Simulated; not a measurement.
# Pr2Pt4, a composed functional: a self-consistent calculation at fixed positions

Program: an electronic-structure code (development build), plane waves with its own PAW datasets. The cell is a known structure type with other elements put in, at an estimated volume. It was generated, and needn't be a real material.

## Input

Lengths are in Å, energies in eV and positions fractional. Keys for the starting density, mixing and convergence are left out.

```yaml
crystal:
  lattice:
    - [0.0, 5.177482, 0.0]
    - [4.546121, -2.588741, 0.0]
    - [0.0, 0.0, -5.133119]
  atoms:
    - { symbol: Pr, position: [0.22, 0.0, 0.75] }
    - { symbol: Pr, position: [0.78, 0.0, 0.25] }
    - { symbol: Pt, position: [0.887, 0.334, 0.75] }
    - { symbol: Pt, position: [0.113, 0.666, 0.25] }
    - { symbol: Pt, position: [0.447, 0.334, 0.25] }
    - { symbol: Pt, position: [0.553, 0.666, 0.75] }
kpoints:
  mp_grid: { grid: [4, 4, 4], shift: [0.0, 0.0, 0.5] }
magnetization:
  spin_polarized: false
scf:
  occupations: { method: fermi_dirac }
  lower_state_search: "off"
hamiltonian:
  pseudopotentials: { kind: paw }
  xc:
    exchange: { pbe: { weight: 1.0, kappa: 1.127, mu: 0.2188 } }
    correlation: pbesol
basis:
  ecutwfc: 420
```

## Result

- Free energy: -64086.7121 eV per cell, -10681.1187 eV per atom (its zero depends on the PAW datasets)
- Energy extrapolated to zero smearing: -64086.3747 eV per cell
- Valence electrons: 98
- k-points at the start of the run: 14
- Spin: not polarised

Electrons near each atom are the smooth valence density's integral over a sphere (radii in Å: Pr 1.40, Pt 1.40). The spheres may overlap, only waves up to 11 Å⁻¹ are summed, and the values aren't ionic charges.

| Atom | Electrons |
|---|---|
| Pr 1 | 10.55 |
| Pr 2 | 10.55 |
| Pt 3 | 16.94 |
| Pt 4 | 16.94 |
| Pt 5 | 16.94 |
| Pt 6 | 16.94 |

Long-wave Fourier components of the smooth valence density, as its integral over the cell times exp(-iG·r), in electrons:

| h k l | d, Å | Re | Im |
|---|---|---|---|
| 0 1 0 | 4.546 | -11.4 | 0.00 |
| 1 0 0 | 4.499 | -2.10 | 0.00 |
| 1 -1 0 | 4.499 | -2.10 | 0.00 |
| 1 0 1 | 3.384 | -10.8 | 0.00 |
| 1 0 -1 | 3.384 | 10.8 | 0.00 |
| 1 -1 1 | 3.384 | -10.8 | 0.00 |
| 1 -1 -1 | 3.384 | 10.8 | 0.00 |
| 1 1 0 | 2.616 | 8.66 | 0.00 |
| 1 -2 0 | 2.616 | 8.66 | 0.00 |
| 2 -1 0 | 2.589 | -42.8 | 0.00 |
| 0 0 2 | 2.567 | -45.4 | 0.00 |
| 1 1 1 | 2.330 | 38.8 | 0.00 |
| 1 1 -1 | 2.330 | -38.8 | 0.00 |
| 1 -2 1 | 2.330 | 38.8 | 0.00 |

This state isn't known to be the ground state.
